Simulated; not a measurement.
# WSr2O6Co, a composed functional: a self-consistent calculation at fixed positions

Program: an electronic-structure code (development build), plane waves with its own PAW datasets. The cell is strained, with displaced atoms. It was generated, and needn't be a real material.

## Input

Lengths are in Å, energies in eV and positions fractional. Keys for the starting density, mixing and convergence are left out.

```yaml
crystal:
  lattice:
    - [-0.00216, 3.866654, 3.86161]
    - [3.871372, -0.020413, 3.879864]
    - [3.850689, 3.864224, 0.000271]
  atoms:
    - { symbol: W, position: [0.994427, 0.003304, 0.005233] }
    - { symbol: Sr, position: [0.240761, 0.24535, 0.250382] }
    - { symbol: Sr, position: [0.760886, 0.755168, 0.734193] }
    - { symbol: O, position: [0.74515, 0.243675, 0.254369] }
    - { symbol: O, position: [0.236668, 0.760082, 0.240721] }
    - { symbol: O, position: [0.262868, 0.730784, 0.751567] }
    - { symbol: O, position: [0.740802, 0.264805, 0.739867] }
    - { symbol: O, position: [0.260322, 0.262063, 0.734568] }
    - { symbol: O, position: [0.739372, 0.735978, 0.271652] }
    - { symbol: Co, position: [0.498859, 0.49325, 0.509876] }
kpoints:
  mp_grid: { grid: [4, 4, 4], shift: [0.5, 0.5, 0.0] }
magnetization:
  spin_polarized: false
scf:
  occupations: { method: cold, width: 0.0113 }
  lower_state_search: "off"
hamiltonian:
  pseudopotentials: { kind: paw }
  xc: { exchange: b88, correlation: lda }
basis:
  ecutwfc: 420
```

## Result

- Free energy: -26337.5351 eV per cell, -2633.7535 eV per atom (its zero depends on the PAW datasets)
- Energy extrapolated to zero smearing: -26337.5351 eV per cell
- Valence electrons: 87
- k-points at the start of the run: 32
- Spin: not polarised

Electrons near each atom are the smooth valence density's integral over a sphere (radii in Å: W 1.40, Sr 1.40, O 0.95, Co 1.39). The spheres may overlap, only waves up to 11 Å⁻¹ are summed, and the values aren't ionic charges.

| Atom | Electrons |
|---|---|
| W 1 | 13.24 |
| Sr 2 | 8.06 |
| Sr 3 | 8.07 |
| O 4 | 5.83 |
| O 5 | 5.84 |
| O 6 | 5.79 |
| O 7 | 5.80 |
| O 8 | 5.80 |
| O 9 | 5.79 |
| Co 10 | 18.17 |

Long-wave Fourier components of the smooth valence density, as its integral over the cell times exp(-iG·r), in electrons:

| h k l | d, Å | Re | Im |
|---|---|---|---|
| 0 1 0 | 4.491 | -5.61 | -0.83 |
| 1 0 0 | 4.463 | -4.90 | 0.26 |
| 1 1 1 | 4.460 | -5.15 | 0.04 |
| 0 0 1 | 4.459 | -6.61 | 0.61 |
| 1 0 1 | 3.876 | 21.2 | -3.26 |
| 1 1 0 | 3.870 | 21.2 | 1.32 |
| 0 1 1 | 3.862 | 21.2 | -2.27 |
| 0 1 -1 | 2.745 | 18.3 | 2.73 |
| 1 -1 0 | 2.744 | 18.3 | -0.50 |
| 1 2 1 | 2.740 | 18.2 | -0.72 |
| 2 1 1 | 2.732 | 18.1 | -0.52 |
| 1 1 2 | 2.728 | 18.0 | -1.87 |
| 1 0 -1 | 2.727 | 18.1 | 0.79 |
| 1 -1 1 | 2.344 | -7.32 | 1.25 |

This state isn't known to be the ground state.
